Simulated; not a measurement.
# As4H12, r2SCAN: a self-consistent calculation at fixed positions

Program: an electronic-structure code (development build), plane waves with its own PAW datasets. The cell matches entry 1010133 of the Crystallography Open Database, at 1.024 times its volume per atom.

## Input

Lengths are in Å, energies in eV and positions fractional. Keys for the starting density, mixing and convergence are left out.

```yaml
crystal:
  lattice:
    - [6.450607, 0.0, 0.0]
    - [0.0, 6.450607, 0.0]
    - [0.0, 0.0, 6.450607]
  atoms:
    - { symbol: As, position: [0.25, 0.25, 0.25] }
    - { symbol: As, position: [0.25, 0.75, 0.75] }
    - { symbol: As, position: [0.75, 0.75, 0.25] }
    - { symbol: As, position: [0.75, 0.25, 0.75] }
    - { symbol: H, position: [0.184, 0.5, 0.0] }
    - { symbol: H, position: [0.0, 0.684, 0.5] }
    - { symbol: H, position: [0.816, 0.5, 0.0] }
    - { symbol: H, position: [0.0, 0.316, 0.5] }
    - { symbol: H, position: [0.0, 0.184, 0.5] }
    - { symbol: H, position: [0.5, 0.0, 0.684] }
    - { symbol: H, position: [0.0, 0.816, 0.5] }
    - { symbol: H, position: [0.5, 0.0, 0.316] }
    - { symbol: H, position: [0.316, 0.5, 0.0] }
    - { symbol: H, position: [0.5, 0.0, 0.184] }
    - { symbol: H, position: [0.684, 0.5, 0.0] }
    - { symbol: H, position: [0.5, 0.0, 0.816] }
kpoints:
  mp_grid: { grid: [3, 3, 3], shift: [0.0, 0.0, 0.0] }
magnetization:
  spin_polarized: false
scf:
  occupations: { method: fermi_dirac }
  lower_state_search: "off"
hamiltonian:
  pseudopotentials: { kind: paw }
  xc: r2scan
basis:
  ecutwfc: 500
```

## Result

- Free energy: -19633.8684 eV per cell, -1227.1168 eV per atom (its zero depends on the PAW datasets)
- Energy extrapolated to zero smearing: -19633.6737 eV per cell
- Valence electrons: 72
- k-points at the start of the run: 4
- Spin: not polarised

Electrons near each atom are the smooth valence density's integral over a sphere (radii in Å: As 1.40, H 0.66). The spheres may overlap, only waves up to 11 Å⁻¹ are summed, and the values aren't ionic charges.

| Atom | Electrons |
|---|---|
| As 1 | 13.54 |
| As 2 | 13.54 |
| As 3 | 13.54 |
| As 4 | 13.54 |
| H 5 | 0.68 |
| H 6 | 0.68 |
| H 7 | 0.68 |
| H 8 | 0.68 |
| H 9 | 0.68 |
| H 10 | 0.68 |
| H 11 | 0.68 |
| H 12 | 0.68 |
| H 13 | 0.68 |
| H 14 | 0.68 |
| H 15 | 0.68 |
| H 16 | 0.68 |

Long-wave Fourier components of the smooth valence density, as its integral over the cell times exp(-iG·r), in electrons:

| h k l | d, Å | Re | Im |
|---|---|---|---|
| 0 1 1 | 4.561 | -2.87 | 0.00 |
| 0 1 -1 | 4.561 | -2.87 | 0.00 |
| 1 0 1 | 4.561 | -2.87 | 0.00 |
| 1 0 -1 | 4.561 | -2.87 | 0.00 |
| 1 1 0 | 4.561 | -2.87 | 0.00 |
| 1 -1 0 | 4.561 | -2.87 | 0.00 |
| 1 1 1 | 3.724 | 0.00 | 45.0 |
| 1 1 -1 | 3.724 | 0.00 | -45.0 |
| 1 -1 1 | 3.724 | 0.00 | -45.0 |
| 1 -1 -1 | 3.724 | 0.00 | 45.0 |
| 0 0 2 | 3.225 | -38.4 | 0.00 |
| 0 2 0 | 3.225 | -38.4 | 0.00 |
| 2 0 0 | 3.225 | -38.4 | 0.00 |
| 0 1 2 | 2.885 | -4.18 | 0.00 |

This state isn't known to be the ground state.
